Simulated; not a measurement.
# InAg2Ce, PBE: a self-consistent calculation at fixed positions

Program: an electronic-structure code (development build), plane waves with its own PAW datasets. The cell matches entry 1509773 of the Crystallography Open Database, at 1.022 times its volume per atom.

## Input

Lengths are in Å, energies in eV and positions fractional. Keys for the starting density, mixing and convergence are left out.

```yaml
crystal:
  lattice:
    - [0.0, 3.580318, 3.580318]
    - [3.580318, 0.0, 3.580318]
    - [3.580318, 3.580318, 0.0]
  atoms:
    - { symbol: In, position: [0.5, 0.5, 0.5] }
    - { symbol: Ag, position: [0.25, 0.25, 0.25] }
    - { symbol: Ag, position: [0.75, 0.75, 0.75] }
    - { symbol: Ce, position: [0.0, 0.0, 0.0] }
kpoints:
  mp_grid: { grid: [4, 4, 4], shift: [0.0, 0.0, 0.0] }
magnetization:
  spin_polarized: false
scf:
  occupations: { method: fermi_dirac }
  lower_state_search: "off"
hamiltonian:
  pseudopotentials: { kind: paw }
  xc: pbe
basis:
  ecutwfc: 420
```

## Result

- Free energy: -27355.6853 eV per cell, -6838.9213 eV per atom (its zero depends on the PAW datasets)
- Energy extrapolated to zero smearing: -27355.5630 eV per cell
- Valence electrons: 63
- k-points at the start of the run: 8
- Spin: not polarised

Electrons near each atom are the smooth valence density's integral over a sphere (radii in Å: In 1.40, Ag 1.40, Ce 1.40). The spheres may overlap, only waves up to 11 Å⁻¹ are summed, and the values aren't ionic charges.

| Atom | Electrons |
|---|---|
| In 1 | 11.42 |
| Ag 2 | 18.09 |
| Ag 3 | 18.09 |
| Ce 4 | 9.32 |

Long-wave Fourier components of the smooth valence density, as its integral over the cell times exp(-iG·r), in electrons:

| h k l | d, Å | Re | Im |
|---|---|---|---|
| 1 1 1 | 4.134 | -2.58 | 0.00 |
| 0 1 0 | 4.134 | -2.58 | 0.00 |
| 1 0 0 | 4.134 | -2.58 | 0.00 |
| 0 0 1 | 4.134 | -2.58 | 0.00 |
| 0 1 1 | 3.580 | -13.7 | 0.00 |
| 1 0 1 | 3.580 | -13.7 | 0.00 |
| 1 1 0 | 3.580 | -13.7 | 0.00 |
| 1 1 2 | 2.532 | 31.4 | 0.00 |
| 1 2 1 | 2.532 | 31.4 | 0.00 |
| 1 -1 0 | 2.532 | 31.4 | 0.00 |
| 2 1 1 | 2.532 | 31.4 | 0.00 |
| 0 1 -1 | 2.532 | 31.4 | 0.00 |
| 1 0 -1 | 2.532 | 31.4 | 0.00 |
| 1 2 0 | 2.159 | -3.17 | 0.00 |

This state isn't known to be the ground state.
